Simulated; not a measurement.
# KHoSe2, PBE: a self-consistent calculation at fixed positions

Program: an electronic-structure code (development build), plane waves with its own PAW datasets. The cell is a known structure type with other elements put in, then strained and with its atoms displaced. It was generated, and needn't be a real material.

## Input

Lengths are in Å, energies in eV and positions fractional. Keys for the starting density, mixing and convergence are left out.

```yaml
crystal:
  lattice:
    - [4.233124, -0.034543, 0.134307]
    - [-2.146477, 3.699163, -0.105659]
    - [-1.882268, 1.163703, 7.737851]
  atoms:
    - { symbol: K, position: [0.00637, 0.949556, 0.000406] }
    - { symbol: Ho, position: [0.473532, 0.407115, 0.513921] }
    - { symbol: Se, position: [0.167392, 0.782325, 0.721654] }
    - { symbol: Se, position: [0.81933, 0.251842, 0.314568] }
kpoints:
  mp_grid: { grid: [5, 5, 3], shift: [0.5, 0.0, 0.5] }
magnetization:
  spin_polarized: true
scf:
  occupations: { method: fermi_dirac }
hamiltonian:
  pseudopotentials: { kind: paw }
  xc: pbe
basis:
  ecutwfc: 420
```

## Result

- Free energy: -23801.3456 eV per cell, -5950.3364 eV per atom (its zero depends on the PAW datasets)
- Energy extrapolated to zero smearing: -23801.3277 eV per cell
- Valence electrons: 62
- k-points at the start of the run: 38
- Spin: collinear
- Total spin moment of the cell: about 4.0 μB

Electrons near each atom are the smooth valence density's integral over a sphere (radii in Å: K 1.40, Ho 1.40, Se 1.40). The spheres may overlap, only waves up to 11 Å⁻¹ are summed, and the values aren't ionic charges. The spin moments are the program's own, from other spheres that don't overlap.

| Atom | Electrons | Spin moment, μB |
|---|---|---|
| K 1 | 7.86 | 0.00 |
| Ho 2 | 18.81 | 3.78 |
| Se 3 | 15.14 | 0.03 |
| Se 4 | 15.11 | 0.04 |

Long-wave Fourier components of the smooth valence density, as its integral over the cell times exp(-iG·r), in electrons:

| h k l | d, Å | Re | Im |
|---|---|---|---|
| 0 0 1 | 7.805 | -19.8 | 2.65 |
| 0 0 2 | 3.902 | 0.84 | 2.03 |
| 0 1 0 | 3.647 | -4.62 | -6.74 |
| 1 0 0 | 3.623 | 2.32 | -2.27 |
| 1 -1 -1 | 3.609 | -15.3 | 1.09 |
| 1 -1 0 | 3.586 | -1.10 | -11.2 |
| 0 1 1 | 3.491 | -4.55 | 14.0 |
| 1 0 -1 | 3.434 | -3.31 | -0.15 |
| 1 0 1 | 3.155 | 35.3 | -0.30 |
| 0 1 -1 | 3.145 | 36.7 | 10.4 |
| 1 -1 -2 | 3.034 | 38.4 | 3.14 |
| 1 -1 1 | 2.994 | 9.60 | 5.34 |
| 0 1 2 | 2.866 | 2.02 | -7.06 |
| 1 0 -2 | 2.815 | -5.19 | -3.87 |

This state isn't known to be the ground state. An open f shell has many self-consistent states, and a run often ends in a higher one.
